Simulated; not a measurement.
# Fe2VSn, r2SCAN: a self-consistent calculation at fixed positions

Program: an electronic-structure code (development build), plane waves with its own PAW datasets. The cell is a crystal's, with a point defect. It was generated, and needn't be a real material.

## Input

Lengths are in Å, energies in eV and positions fractional. Keys for the starting density, mixing and convergence are left out.

```yaml
crystal:
  lattice:
    - [0.005531, 3.043304, 3.048393]
    - [3.070806, -0.010789, 3.064713]
    - [3.072083, 3.060901, -0.012065]
  atoms:
    - { symbol: Fe, position: [0.036811, 0.043781, 0.000531] }
    - { symbol: V, position: [0.467121, 0.529791, 0.546679] }
    - { symbol: Fe, position: [0.276962, 0.268814, 0.287696] }
    - { symbol: Sn, position: [0.699038, 0.767052, 0.779562] }
kpoints:
  mp_grid: { grid: [5, 5, 5], shift: [0.0, 0.0, 0.0] }
magnetization:
  spin_polarized: false
scf:
  occupations: { method: fermi_dirac, width: 0.0837 }
  lower_state_search: "off"
hamiltonian:
  pseudopotentials: { kind: paw }
  xc: r2scan
basis:
  ecutwfc: 500
```

## Result

- Free energy: -17924.1339 eV per cell, -4481.0335 eV per atom (its zero depends on the PAW datasets)
- Energy extrapolated to zero smearing: -17924.0179 eV per cell
- Valence electrons: 59
- k-points at the start of the run: 63
- Spin: not polarised

Electrons near each atom are the smooth valence density's integral over a sphere (radii in Å: Fe 1.40, V 1.40, Sn 1.40). The spheres may overlap, only waves up to 11 Å⁻¹ are summed, and the values aren't ionic charges.

| Atom | Electrons |
|---|---|
| Fe 1 | 15.87 |
| V 2 | 12.32 |
| Fe 3 | 15.75 |
| Sn 4 | 12.69 |

Long-wave Fourier components of the smooth valence density, as the integral over the cell of the density times exp(-iG·r), in electrons:

| h k l | d, Å | Re | Im |
|---|---|---|---|
| 0 0 1 | 3.549 | 2.40 | -0.33 |
| 0 1 0 | 3.547 | 2.42 | -4.84 |
| 1 1 1 | 3.530 | 8.48 | -2.08 |
| 1 0 0 | 3.522 | -1.95 | -8.33 |
| 0 1 1 | 3.069 | -0.17 | -0.67 |
| 1 1 0 | 3.062 | -0.64 | -3.97 |
| 1 0 1 | 3.057 | 0.84 | 0.04 |
| 0 1 -1 | 2.174 | 29.6 | -0.25 |
| 1 2 1 | 2.169 | 24.9 | -15.0 |
| 1 1 2 | 2.168 | 25.3 | -14.9 |
| 1 0 -1 | 2.166 | 28.3 | 4.33 |
| 1 -1 0 | 2.163 | 28.9 | 4.69 |
| 2 1 1 | 2.154 | 25.0 | -10.2 |
| 1 2 0 | 1.852 | 3.97 | -2.20 |

This state isn't known to be the ground state. Spin polarisation was switched off, and a magnetic state may lie much lower.
